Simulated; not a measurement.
# Sc5ReO6, a composed functional: a self-consistent calculation at fixed positions

Program: an electronic-structure code (development build), plane waves with its own PAW datasets. The cell is a known structure type with other elements put in, at an estimated volume. It was generated, and needn't be a real material.

## Input

Lengths are in Å, energies in eV and positions fractional. Keys for the starting density, mixing and convergence are left out.

```yaml
crystal:
  lattice:
    - [2.78893928, 4.28140498, 0.0]
    - [2.78893928, -4.28140498, 0.0]
    - [1.97161172, 0.0, -5.13353714]
  atoms:
    - { symbol: Sc, position: [0.6667, 0.3333, 0.0] }
    - { symbol: Sc, position: [0.3333, 0.6667, 0.0] }
    - { symbol: Sc, position: [0.8263, 0.1737, 0.5] }
    - { symbol: Sc, position: [0.1737, 0.8263, 0.5] }
    - { symbol: Sc, position: [0.5, 0.5, 0.5] }
    - { symbol: Re, position: [0.0, 0.0, 0.0] }
    - { symbol: O, position: [0.6552, 0.9306, 0.2129] }
    - { symbol: O, position: [0.0694, 0.3448, 0.7871] }
    - { symbol: O, position: [0.3448, 0.0694, 0.7871] }
    - { symbol: O, position: [0.9306, 0.6552, 0.2129] }
    - { symbol: O, position: [0.7974, 0.7974, 0.7994] }
    - { symbol: O, position: [0.2026, 0.2026, 0.2006] }
kpoints:
  mp_grid: { grid: [4, 4, 4], shift: [0.0, 0.0, 0.5] }
magnetization:
  spin_polarized: false
scf:
  occupations: { method: fermi_dirac }
  lower_state_search: "off"
hamiltonian:
  pseudopotentials: { kind: paw }
  xc:
    exchange: { pbe: { weight: 1.0, kappa: 0.517, mu: 0.1908 } }
    correlation: pbesol
basis:
  ecutwfc: 420
```

## Result

- Free energy: -24865.4080 eV per cell, -2072.1173 eV per atom (its zero depends on the PAW datasets)
- Energy extrapolated to zero smearing: -24865.2823 eV per cell
- Valence electrons: 106
- k-points at the start of the run: 20
- Spin: not polarised

Electrons near each atom are the smooth valence density's integral over a sphere (radii in Å: Sc 1.40, Re 1.40, O 0.95). The spheres may overlap, only waves up to 11 Å⁻¹ are summed, and the values aren't ionic charges.

| Atom | Electrons |
|---|---|
| Sc 1 | 10.26 |
| Sc 2 | 10.26 |
| Sc 3 | 10.03 |
| Sc 4 | 10.03 |
| Sc 5 | 10.16 |
| Re 6 | 16.81 |
| O 7 | 5.97 |
| O 8 | 5.97 |
| O 9 | 5.97 |
| O 10 | 5.97 |
| O 11 | 5.91 |
| O 12 | 5.91 |

Long-wave Fourier components of the smooth valence density, as its integral over the cell times exp(-iG·r), in electrons:

| h k l | d, Å | Re | Im |
|---|---|---|---|
| 0 0 1 | 5.133 | 11.2 | 0.00 |
| 0 1 0 | 4.449 | 8.73 | 0.00 |
| 1 0 0 | 4.449 | 8.73 | 0.00 |
| 1 -1 0 | 4.281 | 8.48 | 0.00 |
| 0 1 1 | 4.028 | 7.98 | 0.00 |
| 1 0 1 | 4.028 | 7.98 | 0.00 |
| 1 -1 1 | 3.288 | 5.31 | 0.00 |
| 1 -1 -1 | 3.288 | 5.31 | 0.00 |
| 0 1 -1 | 2.945 | 1.15 | 0.00 |
| 1 0 -1 | 2.945 | 1.15 | 0.00 |
| 1 1 1 | 2.754 | 0.15 | 0.00 |
| 1 1 0 | 2.603 | 14.8 | 0.00 |
| 0 1 2 | 2.594 | -3.39 | 0.00 |
| 1 0 2 | 2.594 | -3.39 | 0.00 |

This state isn't known to be the ground state.
